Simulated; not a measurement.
# La3Mg3Tl3, a composed functional: a self-consistent calculation at fixed positions

Program: an electronic-structure code (development build), plane waves with its own PAW datasets. The cell is strained, with displaced atoms. It was generated, and needn't be a real material.

## Input

Lengths are in Å, energies in eV and positions fractional. Keys for the starting density, mixing and convergence are left out.

```yaml
crystal:
  lattice:
    - [8.045145, -0.039188, 0.00955]
    - [-4.056511, 6.640191, 0.051213]
    - [0.00584, 0.039539, 4.844921]
  atoms:
    - { symbol: La, position: [0.403172, 0.005223, 0.044292] }
    - { symbol: La, position: [0.517974, 0.576565, 0.959786] }
    - { symbol: La, position: [0.009094, 0.450406, 0.958692] }
    - { symbol: Mg, position: [0.785977, 0.990375, 0.543973] }
    - { symbol: Mg, position: [0.260226, 0.243719, 0.518341] }
    - { symbol: Mg, position: [0.996629, 0.754667, 0.53576] }
    - { symbol: Tl, position: [0.92815, 0.943129, 0.047662] }
    - { symbol: Tl, position: [0.629345, 0.285226, 0.459699] }
    - { symbol: Tl, position: [0.338889, 0.712997, 0.470987] }
kpoints:
  mp_grid: { grid: [3, 3, 4], shift: [0.0, 0.5, 0.0] }
magnetization:
  spin_polarized: false
scf:
  occupations: { method: fermi_dirac }
  lower_state_search: "off"
hamiltonian:
  pseudopotentials: { kind: paw }
  xc: { exchange: { rpbe: 0.72, rpw86: 0.28 }, correlation: pbe }
basis:
  ecutwfc: 420
```

## Result

- Free energy: -59039.6590 eV per cell, -6559.9621 eV per atom (its zero depends on the PAW datasets)
- Energy extrapolated to zero smearing: -59039.5777 eV per cell
- Valence electrons: 102
- k-points at the start of the run: 19
- Spin: not polarised

Electrons near each atom are the smooth valence density's integral over a sphere (radii in Å: La 1.40, Mg 1.40, Tl 1.40). The spheres may overlap, only waves up to 11 Å⁻¹ are summed, and the values aren't ionic charges.

| Atom | Electrons |
|---|---|
| La 1 | 8.30 |
| La 2 | 8.23 |
| La 3 | 8.18 |
| Mg 4 | 8.93 |
| Mg 5 | 8.90 |
| Mg 6 | 8.92 |
| Tl 7 | 11.45 |
| Tl 8 | 11.46 |
| Tl 9 | 11.52 |

Long-wave Fourier components of the smooth valence density, as its integral over the cell times exp(-iG·r), in electrons:

| h k l | d, Å | Re | Im |
|---|---|---|---|
| 1 -1 0 | 6.906 | 2.03 | -0.55 |
| 1 0 0 | 6.845 | -0.25 | -1.00 |
| 0 1 0 | 6.620 | 7.90 | 5.55 |
| 0 0 1 | 4.844 | -14.2 | -0.46 |
| 2 -1 0 | 4.022 | 8.46 | 2.89 |
| 1 -1 -1 | 3.978 | 7.28 | 1.00 |
| 1 0 1 | 3.974 | 3.79 | 5.86 |
| 1 -1 1 | 3.954 | 1.82 | 6.31 |
| 0 1 1 | 3.941 | -1.98 | -0.45 |
| 1 0 -1 | 3.934 | 5.40 | -1.39 |
| 1 -2 0 | 3.886 | 16.4 | 2.25 |
| 0 1 -1 | 3.879 | -0.06 | 6.85 |
| 1 1 0 | 3.853 | 9.76 | 16.0 |
| 2 -2 0 | 3.453 | 6.92 | 7.45 |

This state isn't known to be the ground state.
